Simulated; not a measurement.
# Cl2Ba2O2Pd, r2SCAN +U with spin-orbit coupling: a self-consistent calculation at fixed positions

Program: an electronic-structure code (development build), plane waves with its own PAW datasets. The cell is a known structure type with other elements put in, at an estimated volume. It was generated, and needn't be a real material.

## Input

Lengths are in Å, energies in eV and positions fractional. Keys for the starting density, mixing and convergence are left out.

```yaml
crystal:
  lattice:
    - [0.0, 4.468161, 0.0]
    - [4.468161, 0.0, 0.0]
    - [2.23408, 2.23408, -7.579997]
  atoms:
    - { symbol: Cl, position: [0.75, 0.25, 0.5] }
    - { symbol: Cl, position: [0.25, 0.75, 0.5] }
    - { symbol: Ba, position: [0.3652, 0.3652, 0.2696] }
    - { symbol: Ba, position: [0.6348, 0.6348, 0.7304] }
    - { symbol: O, position: [0.5, 0.0, 0.0] }
    - { symbol: O, position: [0.0, 0.5, 0.0] }
    - { symbol: Pd, position: [0.0, 0.0, 0.0], spin: 1, spin_axis: [0.0, 1.0, 0.0] }
kpoints:
  mp_grid: { grid: [4, 4, 3], shift: [0.0, 0.0, 0.0] }
magnetization:
  noncollinear: true
  spin_orbit: true
scf:
  occupations: { method: fermi_dirac }
hamiltonian:
  pseudopotentials: { kind: paw_fr }
  xc: r2scan
  hubbard:
    projectors: all-electron-ortho-atomic
    sites: [{ species: Pd, l: d, u: 3.77, j: 0.95 }]
basis:
  ecutwfc: 500
```

## Result

- Free energy: -22190.8032 eV per cell, -3170.1147 eV per atom (its zero depends on the PAW datasets)
- Energy extrapolated to zero smearing: -22190.7738 eV per cell
- Valence electrons: 64
- k-points at the start of the run: 26
- Spin: spinor wavefunctions
- Total spin moment of the cell: about (0.0, 0.8, 0.0) μB

Electrons near each atom are the smooth valence density's integral over a sphere (radii in Å: Cl 1.28, Ba 1.40, O 0.95, Pd 1.40). The spheres may overlap, only waves up to 11 Å⁻¹ are summed, and the values aren't ionic charges. The spin moments are the program's own, under a smooth weight round each atom that overlaps its neighbours', so an atom can show some of a neighbour's spin and they needn't add up to the total.

| Atom | Electrons | Spin moment (x, y, z), μB |
|---|---|---|
| Cl 1 | 6.41 | 0.00, 0.00, 0.00 |
| Cl 2 | 6.41 | 0.00, 0.00, 0.00 |
| Ba 3 | 7.41 | 0.00, 0.00, 0.00 |
| Ba 4 | 7.41 | 0.00, 0.00, 0.00 |
| O 5 | 5.51 | 0.00, 0.09, 0.00 |
| O 6 | 5.51 | 0.00, 0.09, 0.00 |
| Pd 7 | 16.99 | 0.00, 0.59, 0.00 |

Eigenvalues of the Hubbard occupation matrices (spin and orbital together):

- Pd 7 4d: 0.32 0.82 0.93 0.94 0.96 0.96 0.99 0.99 1.00 1.00

Long-wave Fourier components of the smooth valence density, as its integral over the cell times exp(-iG·r), in electrons:

| h k l | d, Å | Re | Im |
|---|---|---|---|
| 0 0 1 | 7.580 | 13.7 | 0.00 |
| 0 1 0 | 4.286 | 6.79 | 0.00 |
| 0 1 1 | 4.286 | 6.79 | 0.00 |
| 1 0 0 | 4.286 | 6.79 | 0.00 |
| 1 0 1 | 4.286 | 6.79 | 0.00 |
| 0 0 2 | 3.790 | 23.5 | 0.00 |
| 0 1 2 | 3.347 | 19.3 | 0.00 |
| 0 1 -1 | 3.347 | 19.3 | 0.00 |
| 1 0 2 | 3.347 | 19.3 | 0.00 |
| 1 0 -1 | 3.347 | 19.3 | 0.00 |
| 1 1 1 | 3.159 | 2.63 | 0.00 |
| 1 -1 0 | 3.159 | 2.63 | 0.00 |
| 1 1 0 | 2.916 | 8.59 | 0.00 |
| 1 1 2 | 2.916 | 8.59 | 0.00 |

This state isn't known to be the ground state.
